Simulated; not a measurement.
# Na4SiP2, PBE: a self-consistent calculation at fixed positions

Program: an electronic-structure code (development build), plane waves with its own PAW datasets. The cell is a known structure type with other elements put in, then strained and with its atoms displaced. It was generated, and needn't be a real material.

## Input

Lengths are in Å, energies in eV and positions fractional. Keys for the starting density, mixing and convergence are left out.

```yaml
crystal:
  lattice:
    - [5.012917, -0.028302, 0.002804]
    - [-2.530969, 4.325527, -0.028823]
    - [0.02109, -2.927877, 8.486027]
  atoms:
    - { symbol: Na, position: [0.228225, 0.42597, 0.633173] }
    - { symbol: Na, position: [0.779033, 0.597545, 0.378586] }
    - { symbol: Si, position: [0.997342, 0.988482, 0.00494] }
    - { symbol: P, position: [0.093549, 0.183059, 0.284393] }
    - { symbol: P, position: [0.909554, 0.806763, 0.712871] }
    - { symbol: Na, position: [0.412978, 0.824447, 0.211354] }
    - { symbol: Na, position: [0.582696, 0.188874, 0.787768] }
kpoints:
  mp_grid: { grid: [4, 5, 2], shift: [0.0, 0.0, 0.5] }
magnetization:
  spin_polarized: false
scf:
  occupations: { method: fermi_dirac }
  lower_state_search: "off"
hamiltonian:
  pseudopotentials: { kind: paw }
  xc: pbe
basis:
  ecutwfc: 420
```

## Result

- Free energy: -8093.5633 eV per cell, -1156.2233 eV per atom (its zero depends on the PAW datasets)
- Energy extrapolated to zero smearing: -8093.5191 eV per cell
- Valence electrons: 50
- k-points at the start of the run: 20
- Spin: not polarised

Electrons near each atom are the smooth valence density's integral over a sphere (radii in Å: Na 1.40, Si 1.40, P 1.39). The spheres may overlap, only waves up to 11 Å⁻¹ are summed, and the values aren't ionic charges.

| Atom | Electrons |
|---|---|
| Na 1 | 8.29 |
| Na 2 | 8.30 |
| Si 3 | 2.97 |
| P 4 | 4.36 |
| P 5 | 4.32 |
| Na 6 | 8.26 |
| Na 7 | 8.27 |

Long-wave Fourier components of the smooth valence density, as its integral over the cell times exp(-iG·r), in electrons:

| h k l | d, Å | Re | Im |
|---|---|---|---|
| 0 0 1 | 8.467 | -6.38 | 0.34 |
| 1 -1 0 | 4.287 | 0.60 | -0.75 |
| 0 1 -1 | 4.259 | -1.12 | 0.74 |
| 1 0 0 | 4.248 | -3.18 | -0.24 |
| 0 0 2 | 4.234 | -17.3 | -0.29 |
| 1 -1 1 | 4.129 | -4.11 | -0.13 |
| 1 0 -1 | 4.090 | -3.82 | -0.06 |
| 0 1 0 | 4.066 | -2.37 | 0.91 |
| 0 1 -2 | 3.588 | -5.76 | 0.70 |
| 1 -1 -1 | 3.579 | -7.07 | 0.10 |
| 1 0 1 | 3.558 | -3.52 | -0.68 |
| 1 -1 2 | 3.318 | 23.3 | 0.49 |
| 1 0 -2 | 3.297 | 24.2 | 1.04 |
| 0 1 1 | 3.267 | 23.7 | -2.12 |

This state isn't known to be the ground state.
